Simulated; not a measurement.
# Cu6Si2Gd2, PBE +U: a self-consistent calculation at fixed positions

Program: an electronic-structure code (development build), plane waves with its own PAW datasets. The cell is a known structure type with other elements put in, at an estimated volume. It was generated, and needn't be a real material.

## Input

Lengths are in Å, energies in eV and positions fractional. Keys for the starting density, mixing and convergence are left out.

```yaml
crystal:
  lattice:
    - [4.36077123, 0.0, 4.36077123]
    - [0.0, 4.36077123, 0.0]
    - [4.36077123, 0.0, -4.36077123]
  atoms:
    - { symbol: Cu, position: [0.25, 0.5, 0.75] }
    - { symbol: Cu, position: [0.75, 0.5, 0.25] }
    - { symbol: Cu, position: [0.0, 0.0, 0.5] }
    - { symbol: Cu, position: [0.5, 0.0, 0.0] }
    - { symbol: Cu, position: [0.25, 0.5, 0.25] }
    - { symbol: Cu, position: [0.75, 0.5, 0.75] }
    - { symbol: Si, position: [0.0, 0.5, 0.5] }
    - { symbol: Si, position: [0.5, 0.5, 0.0] }
    - { symbol: Gd, position: [0.0, 0.0, 0.0] }
    - { symbol: Gd, position: [0.5, 0.0, 0.5] }
kpoints:
  mp_grid: { grid: [3, 4, 3], shift: [0.0, 0.5, 0.0] }
magnetization:
  spin_polarized: true
scf:
  occupations: { method: fermi_dirac }
hamiltonian:
  pseudopotentials: { kind: paw }
  xc: pbe
  hubbard:
    projectors: all-electron-ortho-atomic
    sites:
      - { species: Cu, l: d, u_eff: 3.52 }
      - { species: Gd, l: f, u_eff: 6.25 }
basis:
  ecutwfc: 420
```

## Result

- Free energy: -59684.5140 eV per cell, -5968.4514 eV per atom (its zero depends on the PAW datasets)
- Energy extrapolated to zero smearing: -59684.4508 eV per cell
- Valence electrons: 158
- k-points at the start of the run: 6
- Spin: collinear
- Total spin moment of the cell: about 15.1 μB

Electrons near each atom are the smooth valence density's integral over a sphere (radii in Å: Cu 1.40, Si 1.40, Gd 1.40). The spheres may overlap, only waves up to 11 Å⁻¹ are summed, and the values aren't ionic charges. The spin moments are the program's own, from other spheres that don't overlap.

| Atom | Electrons | Spin moment, μB |
|---|---|---|
| Cu 1 | 18.81 | 0.01 |
| Cu 2 | 18.81 | 0.01 |
| Cu 3 | 18.81 | 0.00 |
| Cu 4 | 18.81 | 0.00 |
| Cu 5 | 18.81 | 0.01 |
| Cu 6 | 18.81 | 0.01 |
| Si 7 | 4.43 | -0.02 |
| Si 8 | 4.43 | -0.02 |
| Gd 9 | 15.57 | 7.20 |
| Gd 10 | 15.57 | 7.20 |

Long-wave Fourier components of the smooth valence density, as its integral over the cell times exp(-iG·r), in electrons:

| h k l | d, Å | Re | Im |
|---|---|---|---|
| 0 1 0 | 4.361 | -11.0 | 0.00 |
| 1 0 1 | 4.361 | -11.0 | 0.00 |
| 1 0 -1 | 4.361 | -11.0 | 0.00 |
| 0 0 2 | 3.083 | -6.08 | 0.00 |
| 1 1 1 | 3.083 | -6.09 | 0.00 |
| 1 1 -1 | 3.083 | -6.09 | 0.00 |
| 1 -1 1 | 3.083 | -6.09 | 0.00 |
| 1 -1 -1 | 3.083 | -6.09 | 0.00 |
| 2 0 0 | 3.083 | -6.08 | 0.00 |
| 0 1 2 | 2.518 | 96.0 | 0.00 |
| 0 1 -2 | 2.518 | 96.0 | 0.00 |
| 2 1 0 | 2.518 | 96.0 | 0.00 |
| 2 -1 0 | 2.518 | 96.0 | 0.00 |
| 0 2 0 | 2.180 | 87.8 | 0.00 |

This state isn't known to be the ground state.
